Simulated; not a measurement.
# TiSi3, PBE0: a self-consistent calculation at fixed positions

Program: an electronic-structure code (development build), plane waves with its own PAW datasets. The cell is a known structure type with other elements put in, at an estimated volume. It was generated, and needn't be a real material.

## Input

Lengths are in Å, energies in eV and positions fractional. Keys for the starting density, mixing and convergence are left out.

```yaml
crystal:
  lattice:
    - [0.0, 3.608653, 0.0]
    - [3.608653, 0.0, 0.0]
    - [1.804326, 1.804326, -4.159142]
  atoms:
    - { symbol: Ti, position: [0.0, 0.0, 0.0] }
    - { symbol: Si, position: [0.5, 0.5, 0.0] }
    - { symbol: Si, position: [0.75, 0.25, 0.5] }
    - { symbol: Si, position: [0.25, 0.75, 0.5] }
kpoints:
  mp_grid: { grid: [3, 3, 3], shift: [0, 0, 0] }
magnetization:
  spin_polarized: false
scf:
  occupations: { method: fermi_dirac }
hamiltonian:
  pseudopotentials: { kind: paw }
  xc: pbe0
basis:
  ecutwfc: 420
```

## Result

The hybrid ran on the mesh above. Its free energy and density were then corrected to a 5×5×4 mesh, by adding the change that a PBE run showed between the two meshes.

- Free energy: -4408.8117 eV per cell, -1102.2029 eV per atom (its zero depends on the PAW datasets)
- Valence electrons: 24
- k-points at the start of the run: 6
- Spin: not polarised

Electrons near each atom are the smooth valence density's integral over a sphere (radii in Å: Ti 1.40, Si 1.40). The spheres may overlap, only waves up to 11 Å⁻¹ are summed, and the values aren't ionic charges.

| Atom | Electrons |
|---|---|
| Ti 1 | 11.25 |
| Si 2 | 3.66 |
| Si 3 | 3.63 |
| Si 4 | 3.63 |

Long-wave Fourier components of the smooth valence density, as its integral over the cell times exp(-iG·r), in electrons:

| h k l | d, Å | Re | Im |
|---|---|---|---|
| 0 0 1 | 4.159 | 7.00 | 0.00 |
| 0 1 0 | 3.311 | 6.50 | 0.00 |
| 0 1 1 | 3.311 | 6.50 | 0.00 |
| 1 0 0 | 3.311 | 6.50 | 0.00 |
| 1 0 1 | 3.311 | 6.50 | 0.00 |
| 1 1 1 | 2.552 | 5.71 | 0.00 |
| 1 -1 0 | 2.552 | 5.71 | 0.00 |
| 0 1 2 | 2.199 | 5.07 | 0.00 |
| 0 1 -1 | 2.199 | 5.07 | 0.00 |
| 1 0 2 | 2.199 | 5.07 | 0.00 |
| 1 0 -1 | 2.199 | 5.07 | 0.00 |
| 1 1 0 | 2.175 | 5.75 | 0.00 |
| 1 1 2 | 2.175 | 5.75 | 0.00 |
| 1 -1 1 | 2.175 | 5.75 | 0.00 |

This state isn't known to be the ground state.
